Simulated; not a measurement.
# In10Yb2Rh2, PBE: a self-consistent calculation at fixed positions

Program: an electronic-structure code (development build), plane waves with its own PAW datasets. The cell is strained, with displaced atoms. It was generated, and needn't be a real material.

## Input

Lengths are in Å, energies in eV and positions fractional. Keys for the starting density, mixing and convergence are left out.

```yaml
crystal:
  lattice:
    - [4.622291, -0.010498, -7.195173]
    - [0.051101, 4.51297, 0.038035]
    - [4.629693, 0.1127, 7.199744]
  atoms:
    - { symbol: In, position: [0.247738, 0.496234, 0.248293] }
    - { symbol: In, position: [0.747169, 0.50612, 0.745714] }
    - { symbol: Yb, position: [0.99563, 0.007158, 0.999819], spin: 1.0 }
    - { symbol: Yb, position: [0.498465, 0.996339, 0.498818], spin: 1.0 }
    - { symbol: Rh, position: [0.251551, 0.996643, 0.745013], spin: 1.0 }
    - { symbol: Rh, position: [0.747739, 0.997489, 0.247879], spin: 1.0 }
    - { symbol: In, position: [0.103244, 0.989722, 0.39936] }
    - { symbol: In, position: [0.592678, 0.007848, 0.893411] }
    - { symbol: In, position: [0.34928, 0.506779, 0.64959] }
    - { symbol: In, position: [0.841465, 0.506345, 0.139335] }
    - { symbol: In, position: [0.405105, 0.992533, 0.097993] }
    - { symbol: In, position: [0.903192, 0.005307, 0.60246] }
    - { symbol: In, position: [0.153373, 0.499228, 0.849378] }
    - { symbol: In, position: [0.647085, 0.506709, 0.351864] }
kpoints:
  mp_grid: { grid: [3, 4, 3], shift: [0.0, 0.0, 0.0] }
magnetization:
  spin_polarized: true
scf:
  occupations: { method: fermi_dirac }
hamiltonian:
  pseudopotentials: { kind: paw }
  xc: pbe
basis:
  ecutwfc: 420
```

## Result

- Free energy: -96378.8872 eV per cell, -6884.2062 eV per atom (its zero depends on the PAW datasets)
- Energy extrapolated to zero smearing: -96378.7671 eV per cell
- Valence electrons: 212
- k-points at the start of the run: 19
- Spin: collinear, with every site's spin moment under 0.01 μB

Electrons near each atom are the smooth valence density's integral over a sphere (radii in Å: In 1.40, Yb 1.40, Rh 1.40). The spheres may overlap, only waves up to 11 Å⁻¹ are summed, and the values aren't ionic charges.

| Atom | Electrons |
|---|---|
| In 1 | 11.55 |
| In 2 | 11.56 |
| Yb 3 | 22.15 |
| Yb 4 | 22.16 |
| Rh 5 | 16.49 |
| Rh 6 | 16.43 |
| In 7 | 11.59 |
| In 8 | 11.62 |
| In 9 | 11.64 |
| In 10 | 11.60 |
| In 11 | 11.60 |
| In 12 | 11.58 |
| In 13 | 11.60 |
| In 14 | 11.61 |

Long-wave Fourier components of the smooth valence density, as its integral over the cell times exp(-iG·r), in electrons:

| h k l | d, Å | Re | Im |
|---|---|---|---|
| 0 0 1 | 7.784 | -0.10 | 1.04 |
| 1 0 0 | 7.779 | -1.81 | -0.06 |
| 1 0 -1 | 7.197 | 7.42 | 1.49 |
| 1 0 1 | 4.625 | 47.7 | 1.91 |
| 0 1 0 | 4.512 | 47.4 | 1.70 |
| 1 0 -2 | 4.260 | 0.02 | 1.72 |
| 2 0 -1 | 4.258 | 1.93 | 1.21 |
| 0 1 1 | 3.952 | 0.23 | -1.88 |
| 1 1 0 | 3.919 | 0.15 | -1.45 |
| 0 0 2 | 3.892 | -6.13 | -1.58 |
| 2 0 0 | 3.890 | -6.41 | 0.21 |
| 1 -1 0 | 3.887 | -0.27 | 1.25 |
| 0 1 -1 | 3.857 | -1.24 | -1.70 |
| 1 -1 -1 | 3.852 | -6.59 | 2.43 |

This state isn't known to be the ground state.
